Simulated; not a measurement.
# RhLiO2, a composed functional: a self-consistent calculation at fixed positions

Program: an electronic-structure code (development build), plane waves with its own PAW datasets. The cell is strained, with displaced atoms. It was generated, and needn't be a real material.

## Input

Lengths are in Å, energies in eV and positions fractional. Keys for the starting density, mixing and convergence are left out.

```yaml
crystal:
  lattice:
    - [3.098989, 0.005535, 0.002549]
    - [-1.544701, 2.672704, -0.000806]
    - [-1.543873, 0.88991, 4.911987]
  atoms:
    - { symbol: Rh, position: [0.995299, 0.023602, 0.015333], spin: 1.0 }
    - { symbol: Li, position: [0.503408, 0.553404, 0.523118], spin: 0.0 }
    - { symbol: O, position: [0.244815, 0.722635, 0.721472], spin: 0.0 }
    - { symbol: O, position: [0.765537, 0.294881, 0.249881], spin: 0.0 }
kpoints:
  mp_grid: { grid: [4, 4, 2], shift: [0, 0, 0] }
magnetization:
  spin_polarized: true
scf:
  occupations: { method: fermi_dirac }
hamiltonian:
  pseudopotentials: { kind: paw }
  xc:
    exchange: pbe
    correlation: pbe
    exx: { coeff: 0.407, omega: 0.166 }
basis:
  ecutwfc: 420
```

## Result

The hybrid ran on the mesh above. Its free energy and density were then corrected to a 7×7×4 mesh, by adding the change that a PBE run showed between the two meshes.

- Free energy: -7744.4671 eV per cell, -1936.1168 eV per atom (its zero depends on the PAW datasets)
- Valence electrons: 32
- k-points at the start of the run: 20
- Spin: collinear, with every site's spin moment under 0.01 μB

Electrons near each atom are the smooth valence density's integral over a sphere (radii in Å: Rh 1.40, Li 1.40, O 0.95). The spheres may overlap, only waves up to 11 Å⁻¹ are summed, and the values aren't ionic charges.

| Atom | Electrons |
|---|---|
| Rh 1 | 16.03 |
| Li 2 | 3.55 |
| O 3 | 5.63 |
| O 4 | 5.65 |

Long-wave Fourier components of the smooth valence density, as the integral over the cell of the density times exp(-iG·r), in electrons:

| h k l | d, Å | Re | Im |
|---|---|---|---|
| 0 0 1 | 4.913 | 10.5 | -1.01 |
| 1 0 0 | 2.643 | 8.20 | 0.28 |
| 1 -1 -1 | 2.634 | 9.52 | 1.62 |
| 0 1 0 | 2.632 | 5.80 | -0.69 |
| 1 0 -1 | 2.522 | 2.82 | 2.34 |
| 1 -1 0 | 2.518 | 2.73 | 1.97 |
| 0 1 1 | 2.515 | 2.77 | -3.28 |
| 0 0 2 | 2.457 | 2.83 | -3.57 |
| 1 0 1 | 2.172 | 15.6 | -0.40 |
| 1 -1 -2 | 2.165 | 14.4 | 2.65 |
| 0 1 -1 | 2.165 | 15.5 | -1.61 |
| 1 0 -2 | 1.984 | 5.72 | 0.93 |
| 1 -1 1 | 1.983 | 4.72 | 0.24 |
| 0 1 2 | 1.982 | 7.40 | -1.06 |

This state isn't known to be the ground state.
